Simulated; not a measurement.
# Nd2Li2S4, PBE +U: a self-consistent calculation at fixed positions

Program: an electronic-structure code (development build), plane waves with its own PAW datasets. The cell is a known structure type with other elements put in, at an estimated volume. It was generated, and needn't be a real material.

## Input

Lengths are in Å, energies in eV and positions fractional. Keys for the starting density, mixing and convergence are left out.

```yaml
crystal:
  lattice:
    - [3.89842749, 0.0, 0.0]
    - [-3.89842749, 6.75228088, 0.0]
    - [-1.94921375, 1.12538015, 6.51870412]
  atoms:
    - { symbol: Nd, position: [0.5, 0.25, 0.5], spin: 3.0 }
    - { symbol: Nd, position: [0.5, 0.75, 0.5], spin: 3.0 }
    - { symbol: Li, position: [0.0, 0.0, 0.0] }
    - { symbol: Li, position: [0.0, 0.5, 0.0] }
    - { symbol: S, position: [0.2426, 0.3787, 0.7278] }
    - { symbol: S, position: [0.2426, 0.8787, 0.7278] }
    - { symbol: S, position: [0.7574, 0.1213, 0.2722] }
    - { symbol: S, position: [0.7574, 0.6213, 0.2722] }
kpoints:
  mp_grid: { grid: [5, 3, 3], shift: [0.5, 0.0, 0.0] }
magnetization:
  spin_polarized: true
scf:
  occupations: { method: cold, width: 0.0109 }
hamiltonian:
  pseudopotentials: { kind: paw }
  xc: pbe
  hubbard:
    projectors: all-electron-ortho-atomic
    sites: [{ species: Nd, l: f, u_eff: 5.48 }]
basis:
  ecutwfc: 420
```

## Result

- Free energy: -18691.8278 eV per cell, -2336.4785 eV per atom (its zero depends on the PAW datasets)
- Energy extrapolated to zero smearing: -18691.8278 eV per cell
- Valence electrons: 58
- k-points at the start of the run: 23 (the crystal's symmetry wasn't imposed)
- Spin: collinear
- Total spin moment of the cell: about 6.0 μB

Electrons near each atom are the smooth valence density's integral over a sphere (radii in Å: Nd 1.40, Li 1.40, S 1.32). The spheres may overlap, only waves up to 11 Å⁻¹ are summed, and the values aren't ionic charges. The spin moments are the program's own, from other spheres that don't overlap.

| Atom | Electrons | Spin moment, μB |
|---|---|---|
| Nd 1 | 11.61 | 2.95 |
| Nd 2 | 11.61 | 2.95 |
| Li 3 | 2.38 | 0.00 |
| Li 4 | 2.38 | 0.00 |
| S 5 | 5.47 | -0.02 |
| S 6 | 5.47 | -0.02 |
| S 7 | 5.47 | -0.02 |
| S 8 | 5.47 | -0.02 |

Long-wave Fourier components of the smooth valence density, as its integral over the cell times exp(-iG·r), in electrons:

| h k l | d, Å | Re | Im |
|---|---|---|---|
| 0 0 1 | 6.519 | -20.8 | 0.00 |
| 0 2 0 | 3.327 | -10.3 | 0.00 |
| 1 -2 -1 | 3.327 | -10.3 | 0.00 |
| 1 0 0 | 3.327 | -10.3 | 0.00 |
| 0 0 2 | 3.259 | 6.36 | 0.00 |
| 0 2 1 | 3.191 | 5.86 | 0.00 |
| 1 0 -1 | 3.191 | 5.86 | 0.00 |
| 1 -2 0 | 3.191 | 5.86 | 0.00 |
| 0 2 -1 | 2.778 | 24.4 | 0.00 |
| 1 -2 -2 | 2.778 | 24.4 | 0.00 |
| 1 0 1 | 2.778 | 24.4 | 0.00 |
| 0 2 2 | 2.556 | -5.15 | 0.00 |
| 1 0 -2 | 2.556 | -5.15 | 0.00 |
| 1 -2 1 | 2.556 | -5.15 | 0.00 |

This state isn't known to be the ground state. An open f shell has many self-consistent states, and a run often ends in a higher one.
